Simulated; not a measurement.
# Zn12YH, PBE: a self-consistent calculation at fixed positions

Program: an electronic-structure code (development build), plane waves with its own PAW datasets. The cell is a crystal's, with a point defect. It was generated, and needn't be a real material.

## Input

Lengths are in Å, energies in eV and positions fractional. Keys for the starting density, mixing and convergence are left out.

```yaml
crystal:
  lattice:
    - [-0.007232, -0.004979, 5.285032]
    - [4.514897, -4.508211, 2.64059]
    - [4.532217, 4.518299, -2.652953]
  atoms:
    - { symbol: Zn, position: [0.02144, 0.358293, 0.370073] }
    - { symbol: Zn, position: [0.32425, 0.657939, 0.350587] }
    - { symbol: Zn, position: [0.002525, 0.659638, 0.637077] }
    - { symbol: Zn, position: [0.627773, 0.371179, 0.645252] }
    - { symbol: "Y", position: [0.962403, 0.991565, 0.970334] }
    - { symbol: Zn, position: [0.512978, 0.787213, 0.788591] }
    - { symbol: Zn, position: [0.275469, 0.23247, 0.798611] }
    - { symbol: Zn, position: [0.549279, 0.175992, 0.238247] }
    - { symbol: Zn, position: [0.711972, 0.79604, 0.211176] }
    - { symbol: Zn, position: [0.530771, 0.0012, 0.51425] }
    - { symbol: Zn, position: [0.502836, 0.502708, 0.987949] }
    - { symbol: Zn, position: [0.013345, 0.011701, 0.52789] }
    - { symbol: Zn, position: [0.967473, 0.496393, 0.953822] }
    - { symbol: H, position: [0.957905, 0.370288, 0.638662] }
kpoints:
  mp_grid: { grid: [4, 3, 3], shift: [0.5, 0.0, 0.5] }
magnetization:
  spin_polarized: false
scf:
  occupations: { method: fermi_dirac }
  lower_state_search: "off"
hamiltonian:
  pseudopotentials: { kind: paw }
  xc: pbe
basis:
  ecutwfc: 420
```

## Result

- Free energy: -43692.9944 eV per cell, -3120.9282 eV per atom (its zero depends on the PAW datasets)
- Energy extrapolated to zero smearing: -43692.9348 eV per cell
- Valence electrons: 156
- k-points at the start of the run: 18
- Spin: not polarised

Electrons near each atom are the smooth valence density's integral over a sphere (radii in Å: Zn 1.40, Y 1.40, H 0.66). The spheres may overlap, only waves up to 11 Å⁻¹ are summed, and the values aren't ionic charges.

| Atom | Electrons |
|---|---|
| Zn 1 | 11.14 |
| Zn 2 | 11.12 |
| Zn 3 | 11.30 |
| Zn 4 | 11.40 |
| Y 5 | 8.83 |
| Zn 6 | 11.39 |
| Zn 7 | 11.55 |
| Zn 8 | 11.33 |
| Zn 9 | 11.30 |
| Zn 10 | 11.44 |
| Zn 11 | 11.36 |
| Zn 12 | 11.44 |
| Zn 13 | 11.47 |
| H 14 | 0.69 |

Long-wave Fourier components of the smooth valence density, as the integral over the cell of the density times exp(-iG·r), in electrons:

| h k l | d, Å | Re | Im |
|---|---|---|---|
| 0 0 1 | 6.395 | -10.4 | 8.86 |
| 0 1 0 | 6.381 | -6.15 | 1.35 |
| 1 0 -1 | 4.569 | -10.8 | 0.39 |
| 1 1 -1 | 4.564 | -11.4 | -3.02 |
| 1 1 0 | 4.558 | -10.1 | 3.55 |
| 1 0 0 | 4.556 | -7.03 | 5.82 |
| 0 1 1 | 4.524 | -13.1 | -2.66 |
| 0 1 -1 | 4.511 | -15.9 | 6.35 |
| 1 0 -2 | 3.218 | 0.63 | -1.78 |
| 1 1 -2 | 3.214 | 3.72 | 3.59 |
| 1 -1 -1 | 3.212 | 3.10 | -7.76 |
| 1 1 1 | 3.208 | 5.63 | -3.42 |
| 1 2 0 | 3.207 | -0.21 | 7.22 |
| 1 2 -1 | 3.207 | 1.50 | 0.01 |

This state isn't known to be the ground state.
